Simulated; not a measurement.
# Ni2B2O8, a composed functional: a self-consistent calculation at fixed positions

Program: an electronic-structure code (development build), plane waves with its own PAW datasets. The cell is a known structure type with other elements put in, at an estimated volume. It was generated, and needn't be a real material.

## Input

Lengths are in Å, energies in eV and positions fractional. Keys for the starting density, mixing and convergence are left out.

```yaml
crystal:
  lattice:
    - [-3.01301884, 3.01301884, 2.72805945]
    - [3.01301884, -3.01301884, 2.72805945]
    - [3.01301884, 3.01301884, -2.72805945]
  atoms:
    - { symbol: Ni, position: [0.875, 0.125, 0.75] }
    - { symbol: Ni, position: [0.125, 0.875, 0.25] }
    - { symbol: B, position: [0.625, 0.375, 0.25] }
    - { symbol: B, position: [0.375, 0.625, 0.75] }
    - { symbol: O, position: [0.2611, 0.1951, 0.066] }
    - { symbol: O, position: [0.1951, 0.6291, 0.934] }
    - { symbol: O, position: [0.6291, 0.1951, 0.434] }
    - { symbol: O, position: [0.1951, 0.2611, 0.566] }
    - { symbol: O, position: [0.7389, 0.8049, 0.934] }
    - { symbol: O, position: [0.8049, 0.7389, 0.434] }
    - { symbol: O, position: [0.3709, 0.8049, 0.566] }
    - { symbol: O, position: [0.8049, 0.3709, 0.066] }
kpoints:
  mp_grid: { grid: [5, 5, 4], shift: [0.0, 0.0, 0.5] }
magnetization:
  spin_polarized: false
scf:
  occupations: { method: fermi_dirac, width: 0.056 }
  lower_state_search: "off"
hamiltonian:
  pseudopotentials: { kind: paw }
  xc: { exchange: { slater: 0.87, rpbe: 0.13 }, correlation: lyp }
basis:
  ecutwfc: 420
```

## Result

- Free energy: -16205.1762 eV per cell, -1350.4314 eV per atom (its zero depends on the PAW datasets)
- Energy extrapolated to zero smearing: -16205.1042 eV per cell
- Valence electrons: 90
- k-points at the start of the run: 30
- Spin: not polarised

Electrons near each atom are the smooth valence density's integral over a sphere (radii in Å: Ni 1.38, B 1.15, O 0.95). The spheres may overlap, only waves up to 11 Å⁻¹ are summed, and the values aren't ionic charges.

| Atom | Electrons |
|---|---|
| Ni 1 | 18.34 |
| Ni 2 | 18.34 |
| B 3 | 4.87 |
| B 4 | 4.87 |
| O 5 | 5.64 |
| O 6 | 5.64 |
| O 7 | 5.64 |
| O 8 | 5.64 |
| O 9 | 5.64 |
| O 10 | 5.64 |
| O 11 | 5.64 |
| O 12 | 5.64 |

Long-wave Fourier components of the smooth valence density, as its integral over the cell times exp(-iG·r), in electrons:

| h k l | d, Å | Re | Im |
|---|---|---|---|
| 0 1 0 | 4.045 | 17.9 | 0.00 |
| 0 1 -1 | 4.045 | -17.9 | 0.00 |
| 1 0 0 | 4.045 | 17.9 | 0.00 |
| 1 0 -1 | 4.045 | 17.9 | 0.00 |
| 1 -1 1 | 3.013 | -34.5 | 0.00 |
| 1 -1 -1 | 3.013 | 34.5 | 0.00 |
| 0 1 1 | 2.416 | 6.70 | 0.00 |
| 0 1 -2 | 2.416 | -6.70 | 0.00 |
| 1 0 1 | 2.416 | -6.70 | 0.00 |
| 1 0 -2 | 2.416 | -6.70 | 0.00 |
| 1 -2 0 | 2.416 | -6.70 | 0.00 |
| 1 -2 1 | 2.416 | -6.70 | 0.00 |
| 2 -1 0 | 2.416 | -6.70 | 0.00 |
| 2 -1 -1 | 2.416 | 6.70 | 0.00 |

This state isn't known to be the ground state.
